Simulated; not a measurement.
# NiI3, PBE: a self-consistent calculation at fixed positions

Program: an electronic-structure code (development build), plane waves with its own PAW datasets. The system is an isolated atom, molecule or cluster in a periodic box.

## Input

Lengths are in Å, energies in eV and positions fractional. Keys for the starting density, mixing and convergence are left out.

```yaml
crystal:
  lattice:
    - [16.131937, 0.0, 0.0]
    - [0.0, 16.131937, 0.0]
    - [0.0, 0.0, 16.131937]
  atoms:
    - { symbol: Ni, position: [0.5, 0.5, 0.5], spin: 2 }
    - { symbol: I, position: [0.647450962, 0.5, 0.560575334] }
    - { symbol: I, position: [0.426274519, 0.627696279, 0.560575334] }
    - { symbol: I, position: [0.426274519, 0.372303721, 0.560575334] }
kpoints:
  mp_grid: { grid: [1, 1, 1], shift: [0.0, 0.0, 0.0] }
magnetization:
  spin_polarized: true
scf:
  occupations: { method: gaussian, width: 0.1973 }
hamiltonian:
  pseudopotentials: { kind: paw }
  xc: pbe
total_charge: -1
basis:
  ecutwfc: 420
```

## Result

- Free energy: -28381.7941 eV per cell, -7095.4485 eV per atom (its zero depends on the PAW datasets)
- Energy extrapolated to zero smearing: -28381.7936 eV per cell
- Valence electrons: 70
- k-points at the start of the run: 1
- Spin: collinear
- Total spin moment of the cell: about 2.0 μB

Electrons near each atom are the smooth valence density's integral over a sphere (radii in Å: Ni 1.38, I 1.40). The spheres may overlap, only waves up to 11 Å⁻¹ are summed, and the values aren't ionic charges. The spin moments are the program's own, from other spheres that don't overlap.

| Atom | Electrons | Spin moment, μB |
|---|---|---|
| Ni 1 | 17.17 | 1.28 |
| I 2 | 15.08 | 0.10 |
| I 3 | 15.08 | 0.10 |
| I 4 | 15.08 | 0.10 |

Long-wave Fourier components of the smooth valence density, as its integral over the cell times exp(-iG·r), in electrons:

| h k l | d, Å | Re | Im |
|---|---|---|---|
| 0 0 1 | 16.132 | -64.9 | 18.9 |
| 0 1 0 | 16.132 | -58.2 | 0.00 |
| 1 0 0 | 16.132 | -58.2 | -1.59 |
| 0 1 1 | 11.407 | 54.2 | -14.7 |
| 0 1 -1 | 11.407 | 54.2 | 14.7 |
| 1 0 1 | 11.407 | 54.8 | -13.3 |
| 1 0 -1 | 11.407 | 53.6 | 16.2 |
| 1 1 0 | 11.407 | 47.9 | -2.95 |
| 1 -1 0 | 11.407 | 47.9 | -2.95 |
| 1 1 1 | 9.314 | -43.9 | 13.8 |
| 1 1 -1 | 9.314 | -46.0 | -8.43 |
| 1 -1 1 | 9.314 | -43.9 | 13.8 |
| 1 -1 -1 | 9.314 | -46.0 | -8.43 |
| 0 0 2 | 8.066 | 51.5 | -32.7 |

This state isn't known to be the ground state.
